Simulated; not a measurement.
# Co2Mn4O8, r2SCAN: a self-consistent calculation at fixed positions

Program: an electronic-structure code (development build), plane waves with its own PAW datasets. The cell is a known structure type with other elements put in, at an estimated volume. It was generated, and needn't be a real material.

## Input

Lengths are in Å, energies in eV and positions fractional. Keys for the starting density, mixing and convergence are left out.

```yaml
crystal:
  lattice:
    - [0.0, 4.195143, 4.195143]
    - [4.195143, 0.0, 4.195143]
    - [4.195143, 4.195143, 0.0]
  atoms:
    - { symbol: Co, position: [0.0, 0.0, 0.0] }
    - { symbol: Co, position: [0.25, 0.25, 0.25] }
    - { symbol: Mn, position: [0.625, 0.625, 0.625] }
    - { symbol: Mn, position: [0.125, 0.625, 0.625] }
    - { symbol: Mn, position: [0.625, 0.625, 0.125] }
    - { symbol: Mn, position: [0.625, 0.125, 0.625] }
    - { symbol: O, position: [0.375, 0.375, 0.375] }
    - { symbol: O, position: [0.375, 0.875, 0.875] }
    - { symbol: O, position: [0.375, 0.375, 0.875] }
    - { symbol: O, position: [0.875, 0.375, 0.875] }
    - { symbol: O, position: [0.875, 0.375, 0.375] }
    - { symbol: O, position: [0.875, 0.875, 0.875] }
    - { symbol: O, position: [0.375, 0.875, 0.375] }
    - { symbol: O, position: [0.875, 0.875, 0.375] }
kpoints:
  mp_grid: { grid: [4, 4, 4], shift: [0.0, 0.0, 0.0] }
magnetization:
  spin_polarized: false
scf:
  occupations: { method: gaussian, width: 0.0536 }
  lower_state_search: "off"
hamiltonian:
  pseudopotentials: { kind: paw }
  xc: r2scan
basis:
  ecutwfc: 500
```

## Result

- Free energy: -30419.9324 eV per cell, -2172.8523 eV per atom (its zero depends on the PAW datasets)
- Energy extrapolated to zero smearing: -30419.9157 eV per cell
- Valence electrons: 142
- k-points at the start of the run: 8
- Spin: not polarised

Electrons near each atom are the smooth valence density's integral over a sphere (radii in Å: Co 1.39, Mn 1.40, O 0.95). The spheres may overlap, only waves up to 11 Å⁻¹ are summed, and the values aren't ionic charges.

| Atom | Electrons |
|---|---|
| Co 1 | 17.72 |
| Co 2 | 17.72 |
| Mn 3 | 14.57 |
| Mn 4 | 14.57 |
| Mn 5 | 14.57 |
| Mn 6 | 14.57 |
| O 7 | 5.68 |
| O 8 | 5.68 |
| O 9 | 5.68 |
| O 10 | 5.68 |
| O 11 | 5.68 |
| O 12 | 5.68 |
| O 13 | 5.68 |
| O 14 | 5.68 |

Long-wave Fourier components of the smooth valence density, as its integral over the cell times exp(-iG·r), in electrons:

| h k l | d, Å | Re | Im |
|---|---|---|---|
| 0 0 1 | 4.844 | -3.15 | 3.15 |
| 0 1 0 | 4.844 | -3.15 | 3.15 |
| 1 0 0 | 4.844 | -3.15 | 3.15 |
| 1 1 1 | 4.844 | -3.15 | -3.15 |
| 1 2 1 | 2.966 | 24.7 | 0.00 |
| 2 1 1 | 2.966 | 24.7 | 0.00 |
| 0 1 -1 | 2.966 | 24.7 | 0.00 |
| 1 0 -1 | 2.966 | 24.7 | 0.00 |
| 1 1 2 | 2.966 | 24.7 | 0.00 |
| 1 -1 0 | 2.966 | 24.7 | 0.00 |
| 1 1 -1 | 2.530 | 24.4 | -24.4 |
| 1 2 0 | 2.530 | 24.4 | 24.4 |
| 1 2 2 | 2.530 | 24.4 | -24.4 |
| 2 1 0 | 2.530 | 24.4 | 24.4 |

This state isn't known to be the ground state.
